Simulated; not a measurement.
# Er2Ge2Ti2, r2SCAN +U: a self-consistent calculation at fixed positions

Program: an electronic-structure code (development build), plane waves with its own PAW datasets. The cell matches entry 1526900 of the Crystallography Open Database, at 1.015 times its volume per atom.

## Input

Lengths are in Å, energies in eV and positions fractional. Keys for the starting density, mixing and convergence are left out.

```yaml
crystal:
  lattice:
    - [4.02069786, 0.0, 0.0]
    - [0.0, 4.02069786, 0.0]
    - [0.0, 0.0, 7.55903257]
  atoms:
    - { symbol: Er, position: [0.25, 0.25, 0.657] }
    - { symbol: Er, position: [0.75, 0.75, 0.343] }
    - { symbol: Ge, position: [0.25, 0.25, 0.254] }
    - { symbol: Ge, position: [0.75, 0.75, 0.746] }
    - { symbol: Ti, position: [0.75, 0.25, 0.0] }
    - { symbol: Ti, position: [0.25, 0.75, 0.0] }
kpoints:
  mp_grid: { grid: [5, 5, 3], shift: [0.0, 0.0, 0.5] }
magnetization:
  spin_polarized: false
scf:
  occupations: { method: cold, width: 0.0334 }
hamiltonian:
  pseudopotentials: { kind: paw }
  xc: r2scan
  hubbard:
    projectors: all-electron-ortho-atomic
    sites: [{ species: Er, l: f, u: 6.65, j: 0.51 }]
basis:
  ecutwfc: 500
```

## Result

- Free energy: -37808.4670 eV per cell, -6301.4112 eV per atom (its zero depends on the PAW datasets)
- Energy extrapolated to zero smearing: -37808.4672 eV per cell
- Valence electrons: 96
- k-points at the start of the run: 12
- Spin: not polarised

Electrons near each atom are the smooth valence density's integral over a sphere (radii in Å: Er 1.40, Ge 1.40, Ti 1.40). The spheres may overlap, only waves up to 11 Å⁻¹ are summed, and the values aren't ionic charges.

| Atom | Electrons |
|---|---|
| Er 1 | 20.11 |
| Er 2 | 20.11 |
| Ge 3 | 13.20 |
| Ge 4 | 13.20 |
| Ti 5 | 10.85 |
| Ti 6 | 10.85 |

Eigenvalues of the Hubbard occupation matrices (for one spin):

- Er 1 4f: 0.00 0.97 0.98 0.98 0.99 0.99 1.00
- Er 2 4f: 0.00 0.97 0.98 0.98 0.99 0.99 1.00

Long-wave Fourier components of the smooth valence density, as its integral over the cell times exp(-iG·r), in electrons:

| h k l | d, Å | Re | Im |
|---|---|---|---|
| 0 0 1 | 7.559 | -1.13 | 0.00 |
| 0 0 2 | 3.780 | -18.0 | 0.00 |
| 0 1 1 | 3.550 | 5.61 | 0.00 |
| 0 1 -1 | 3.550 | -5.61 | 0.00 |
| 1 0 1 | 3.550 | 5.61 | 0.00 |
| 1 0 -1 | 3.550 | -5.61 | 0.00 |
| 1 1 0 | 2.843 | -33.4 | 0.00 |
| 1 -1 0 | 2.843 | 33.4 | 0.00 |
| 0 1 2 | 2.754 | -24.3 | 0.00 |
| 0 1 -2 | 2.754 | 24.3 | 0.00 |
| 1 0 2 | 2.754 | -24.3 | 0.00 |
| 1 0 -2 | 2.754 | 24.3 | 0.00 |
| 1 1 1 | 2.661 | 28.4 | 0.00 |
| 1 1 -1 | 2.661 | 28.4 | 0.00 |

This state isn't known to be the ground state.
